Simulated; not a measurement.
# Ba3Cd2Sb4, a composed functional: a self-consistent calculation at fixed positions

Program: an electronic-structure code (development build), plane waves with its own PAW datasets. The cell is a known structure type with other elements put in, at an estimated volume. It was generated, and needn't be a real material.

## Input

Lengths are in Å, energies in eV and positions fractional. Keys for the starting density, mixing and convergence are left out.

```yaml
crystal:
  lattice:
    - [0.0, 4.742929, 0.0]
    - [8.920149, -2.371465, 0.0]
    - [2.995348, 0.0, -7.006578]
  atoms:
    - { symbol: Ba, position: [0.1437, 0.2874, 0.41856] }
    - { symbol: Ba, position: [0.8563, 0.7126, 0.58144] }
    - { symbol: Ba, position: [0.0, 0.0, 0.0] }
    - { symbol: Cd, position: [0.32838, 0.65676, 0.96341] }
    - { symbol: Cd, position: [0.67162, 0.34324, 0.03659] }
    - { symbol: Sb, position: [0.20638, 0.41276, 0.83267] }
    - { symbol: Sb, position: [0.79362, 0.58724, 0.16733] }
    - { symbol: Sb, position: [0.48895, 0.9779, 0.67972] }
    - { symbol: Sb, position: [0.51105, 0.0221, 0.32028] }
kpoints:
  mp_grid: { grid: [4, 3, 3], shift: [0.5, 0.5, 0.5] }
magnetization:
  spin_polarized: false
scf:
  occupations: { method: fermi_dirac, width: 0.0713 }
  lower_state_search: "off"
hamiltonian:
  pseudopotentials: { kind: paw }
  xc: { exchange: { b88: 0.19, rpw86: 0.81 }, correlation: pbesol }
basis:
  ecutwfc: 420
```

## Result

- Free energy: -60802.6238 eV per cell, -6755.8471 eV per atom (its zero depends on the PAW datasets)
- Energy extrapolated to zero smearing: -60802.6123 eV per cell
- Valence electrons: 130
- k-points at the start of the run: 18
- Spin: not polarised

Electrons near each atom are the smooth valence density's integral over a sphere (radii in Å: Ba 1.40, Cd 1.40, Sb 1.40). The spheres may overlap, only waves up to 11 Å⁻¹ are summed, and the values aren't ionic charges.

| Atom | Electrons |
|---|---|
| Ba 1 | 7.37 |
| Ba 2 | 7.37 |
| Ba 3 | 7.39 |
| Cd 4 | 18.92 |
| Cd 5 | 18.92 |
| Sb 6 | 13.31 |
| Sb 7 | 13.31 |
| Sb 8 | 13.32 |
| Sb 9 | 13.32 |

Long-wave Fourier components of the smooth valence density, as its integral over the cell times exp(-iG·r), in electrons:

| h k l | d, Å | Re | Im |
|---|---|---|---|
| 0 1 0 | 8.202 | -12.5 | 0.00 |
| 0 0 1 | 7.007 | 31.8 | 0.00 |
| 0 1 1 | 6.811 | -37.0 | 0.00 |
| 1 0 0 | 4.556 | -19.3 | 0.00 |
| 1 -1 0 | 4.556 | -19.3 | 0.00 |
| 0 1 -1 | 4.521 | -25.1 | 0.00 |
| 0 2 1 | 4.366 | -16.2 | 0.00 |
| 0 2 0 | 4.101 | 14.9 | 0.00 |
| 1 0 1 | 4.026 | 19.5 | 0.00 |
| 1 -1 -1 | 4.026 | 19.5 | 0.00 |
| 0 1 2 | 3.807 | -7.35 | 0.00 |
| 1 0 -1 | 3.642 | -23.8 | 0.00 |
| 1 -1 1 | 3.642 | -23.8 | 0.00 |
| 1 1 1 | 3.586 | 30.9 | 0.00 |

This state isn't known to be the ground state.
